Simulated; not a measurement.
# Sr2Ru4, r2SCAN: a self-consistent calculation at fixed positions

Program: an electronic-structure code (development build), plane waves with its own PAW datasets. The cell is a known structure type with other elements put in, at an estimated volume. It was generated, and needn't be a real material.

## Input

Lengths are in Å, energies in eV and positions fractional. Keys for the starting density, mixing and convergence are left out.

```yaml
crystal:
  lattice:
    - [-2.256992, 3.596301, 3.954058]
    - [4.513984, 0.0, 0.0]
    - [2.256992, 3.596301, -3.954058]
  atoms:
    - { symbol: Sr, position: [0.8, 0.55, 0.7] }
    - { symbol: Sr, position: [0.2, 0.45, 0.3] }
    - { symbol: Ru, position: [0.22, 0.16, 0.9] }
    - { symbol: Ru, position: [0.6, 0.16, 0.28] }
    - { symbol: Ru, position: [0.78, 0.84, 0.1] }
    - { symbol: Ru, position: [0.4, 0.84, 0.72] }
kpoints:
  mp_grid: { grid: [4, 5, 4], shift: [0.5, 0.5, 0.5] }
magnetization:
  spin_polarized: false
scf:
  occupations: { method: fermi_dirac, width: 0.1135 }
  lower_state_search: "off"
hamiltonian:
  pseudopotentials: { kind: paw }
  xc: r2scan
basis:
  ecutwfc: 500
```

## Result

- Free energy: -30670.1803 eV per cell, -5111.6967 eV per atom (its zero depends on the PAW datasets)
- Energy extrapolated to zero smearing: -30670.0233 eV per cell
- Valence electrons: 84
- k-points at the start of the run: 26
- Spin: not polarised

Electrons near each atom are the smooth valence density's integral over a sphere (radii in Å: Sr 1.40, Ru 1.40). The spheres may overlap, only waves up to 11 Å⁻¹ are summed, and the values aren't ionic charges.

| Atom | Electrons |
|---|---|
| Sr 1 | 8.16 |
| Sr 2 | 8.16 |
| Ru 3 | 15.03 |
| Ru 4 | 15.03 |
| Ru 5 | 15.03 |
| Ru 6 | 15.03 |

Long-wave Fourier components of the smooth valence density, as its integral over the cell times exp(-iG·r), in electrons:

| h k l | d, Å | Re | Im |
|---|---|---|---|
| 0 0 1 | 5.321 | 12.2 | 0.00 |
| 1 0 0 | 5.321 | -12.2 | 0.00 |
| 1 0 -1 | 3.954 | -10.2 | 0.00 |
| 0 1 0 | 3.920 | 13.7 | 0.00 |
| 1 -1 -1 | 3.920 | 13.7 | 0.00 |
| 1 0 1 | 3.596 | 21.3 | 0.00 |
| 0 1 -1 | 2.749 | 16.7 | 0.00 |
| 1 1 0 | 2.749 | -16.7 | 0.00 |
| 1 -1 -2 | 2.749 | 16.7 | 0.00 |
| 2 -1 -1 | 2.749 | -16.7 | 0.00 |
| 0 0 2 | 2.660 | -17.1 | 0.00 |
| 2 0 0 | 2.660 | -17.1 | 0.00 |
| 0 1 2 | 2.650 | 20.7 | 0.00 |
| 1 1 1 | 2.650 | 20.7 | 0.00 |

This state isn't known to be the ground state.
